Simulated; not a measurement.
# Ga4O6, PBEsol: a self-consistent calculation at fixed positions

Program: an electronic-structure code (development build), plane waves with its own PAW datasets. The cell is strained, with displaced atoms. It was generated, and needn't be a real material.

## Input

Lengths are in Å, energies in eV and positions fractional. Keys for the starting density, mixing and convergence are left out.

```yaml
crystal:
  lattice:
    - [2.524664, 4.347312, 0.066125]
    - [-2.482172, 4.32278, 0.054081]
    - [-2.485513, 1.495115, 4.50701]
  atoms:
    - { symbol: Ga, position: [0.364139, 0.293059, 0.064089] }
    - { symbol: Ga, position: [0.127405, 0.720408, 0.435586] }
    - { symbol: Ga, position: [0.636446, 0.714425, 0.927198] }
    - { symbol: Ga, position: [0.839053, 0.28463, 0.5833] }
    - { symbol: O, position: [0.565433, 0.196255, 0.743574] }
    - { symbol: O, position: [0.230201, 0.811717, 0.755121] }
    - { symbol: O, position: [0.975652, 0.476972, 0.752219] }
    - { symbol: O, position: [0.450682, 0.806276, 0.26227] }
    - { symbol: O, position: [0.758501, 0.182002, 0.271662] }
    - { symbol: O, position: [0.045867, 0.518466, 0.26197] }
kpoints:
  mp_grid: { grid: [4, 5, 4], shift: [0.5, 0.5, 0.5] }
magnetization:
  spin_polarized: false
scf:
  occupations: { method: fermi_dirac, width: 0.0218 }
  lower_state_search: "off"
hamiltonian:
  pseudopotentials: { kind: paw }
  xc: pbesol
basis:
  ecutwfc: 420
```

## Result

- Free energy: -18340.9294 eV per cell, -1834.0929 eV per atom (its zero depends on the PAW datasets)
- Energy extrapolated to zero smearing: -18340.9294 eV per cell
- Valence electrons: 88
- k-points at the start of the run: 40
- Spin: not polarised

Electrons near each atom are the smooth valence density's integral over a sphere (radii in Å: Ga 1.40, O 0.95). The spheres may overlap, only waves up to 11 Å⁻¹ are summed, and the values aren't ionic charges.

| Atom | Electrons |
|---|---|
| Ga 1 | 12.76 |
| Ga 2 | 13.28 |
| Ga 3 | 12.52 |
| Ga 4 | 13.38 |
| O 5 | 5.82 |
| O 6 | 5.76 |
| O 7 | 5.76 |
| O 8 | 5.73 |
| O 9 | 5.77 |
| O 10 | 5.73 |

Long-wave Fourier components of the smooth valence density, as its integral over the cell times exp(-iG·r), in electrons:

| h k l | d, Å | Re | Im |
|---|---|---|---|
| 0 0 1 | 4.492 | -1.19 | 1.66 |
| 1 0 0 | 4.165 | 0.50 | 1.18 |
| 0 1 1 | 4.123 | 1.32 | -0.66 |
| 1 1 0 | 4.093 | 1.75 | 2.56 |
| 1 1 1 | 3.692 | -11.8 | 0.21 |
| 1 0 -1 | 3.627 | -13.3 | -1.83 |
| 0 1 0 | 3.619 | -11.3 | 0.09 |
| 1 0 1 | 2.688 | -27.0 | -1.11 |
| 0 1 2 | 2.669 | -28.2 | 1.51 |
| 1 1 -1 | 2.625 | -26.9 | -2.24 |
| 2 1 0 | 2.513 | 20.9 | 3.65 |
| 1 -1 -1 | 2.503 | 22.8 | 2.67 |
| 1 2 1 | 2.492 | 19.5 | 0.53 |
| 1 1 2 | 2.317 | 0.67 | -0.03 |

This state isn't known to be the ground state.
